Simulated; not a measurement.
# SrF6Cr, PBE0: a self-consistent calculation at fixed positions

Program: an electronic-structure code (development build), plane waves with its own PAW datasets. The cell is strained, with displaced atoms. It was generated, and needn't be a real material.

## Input

Lengths are in Å, energies in eV and positions fractional. Keys for the starting density, mixing and convergence are left out.

```yaml
crystal:
  lattice:
    - [3.599116, 2.016523, 2.347498]
    - [-3.471475, 1.896695, 2.256667]
    - [-0.039953, -3.90092, 2.291051]
  atoms:
    - { symbol: Sr, position: [0.501046, 0.496874, 0.496709] }
    - { symbol: F, position: [0.271518, 0.892518, 0.252294] }
    - { symbol: F, position: [0.267145, 0.266555, 0.876723] }
    - { symbol: F, position: [0.895268, 0.263875, 0.247497] }
    - { symbol: F, position: [0.731817, 0.115433, 0.726811] }
    - { symbol: F, position: [0.117074, 0.741847, 0.7427] }
    - { symbol: F, position: [0.727192, 0.745065, 0.113023] }
    - { symbol: Cr, position: [0.990296, 0.003236, 0.99027] }
kpoints:
  mp_grid: { grid: [2, 3, 3], shift: [0, 0, 0] }
magnetization:
  spin_polarized: false
scf:
  occupations: { method: fermi_dirac }
hamiltonian:
  pseudopotentials: { kind: paw }
  xc: pbe0
basis:
  ecutwfc: 420
```

## Result

The hybrid ran on the mesh above. Its free energy and density were then corrected to a 4×4×4 mesh, by adding the change that a PBE run showed between the two meshes.

- Free energy: -11778.5818 eV per cell, -1472.3227 eV per atom (its zero depends on the PAW datasets)
- Valence electrons: 66
- k-points at the start of the run: 10
- Spin: not polarised

Electrons near each atom are the smooth valence density's integral over a sphere (radii in Å: Sr 1.40, F 0.96, Cr 1.40). The spheres may overlap, only waves up to 11 Å⁻¹ are summed, and the values aren't ionic charges.

| Atom | Electrons |
|---|---|
| Sr 1 | 7.97 |
| F 2 | 6.78 |
| F 3 | 6.81 |
| F 4 | 6.81 |
| F 5 | 6.81 |
| F 6 | 6.79 |
| F 7 | 6.81 |
| Cr 8 | 16.09 |

Long-wave Fourier components of the smooth valence density, as its integral over the cell times exp(-iG·r), in electrons:

| h k l | d, Å | Re | Im |
|---|---|---|---|
| 1 0 0 | 4.642 | 11.0 | 0.28 |
| 0 1 0 | 4.464 | 12.4 | -0.53 |
| 0 0 1 | 4.456 | 12.6 | 0.77 |
| 1 -1 0 | 3.533 | 10.3 | 1.32 |
| 1 0 -1 | 3.468 | 10.4 | -0.40 |
| 0 1 -1 | 3.368 | 9.87 | -0.03 |
| 1 0 1 | 3.010 | 16.1 | 0.83 |
| 0 1 1 | 2.976 | 15.9 | 0.62 |
| 1 1 0 | 2.974 | 15.1 | 0.05 |
| 1 -1 -1 | 2.782 | 12.1 | 0.53 |
| 1 -1 1 | 2.755 | 13.6 | 1.52 |
| 1 1 -1 | 2.697 | 14.7 | -1.36 |
| 2 0 0 | 2.321 | -5.69 | 0.62 |
| 1 1 1 | 2.298 | -19.4 | 0.48 |

This state isn't known to be the ground state.
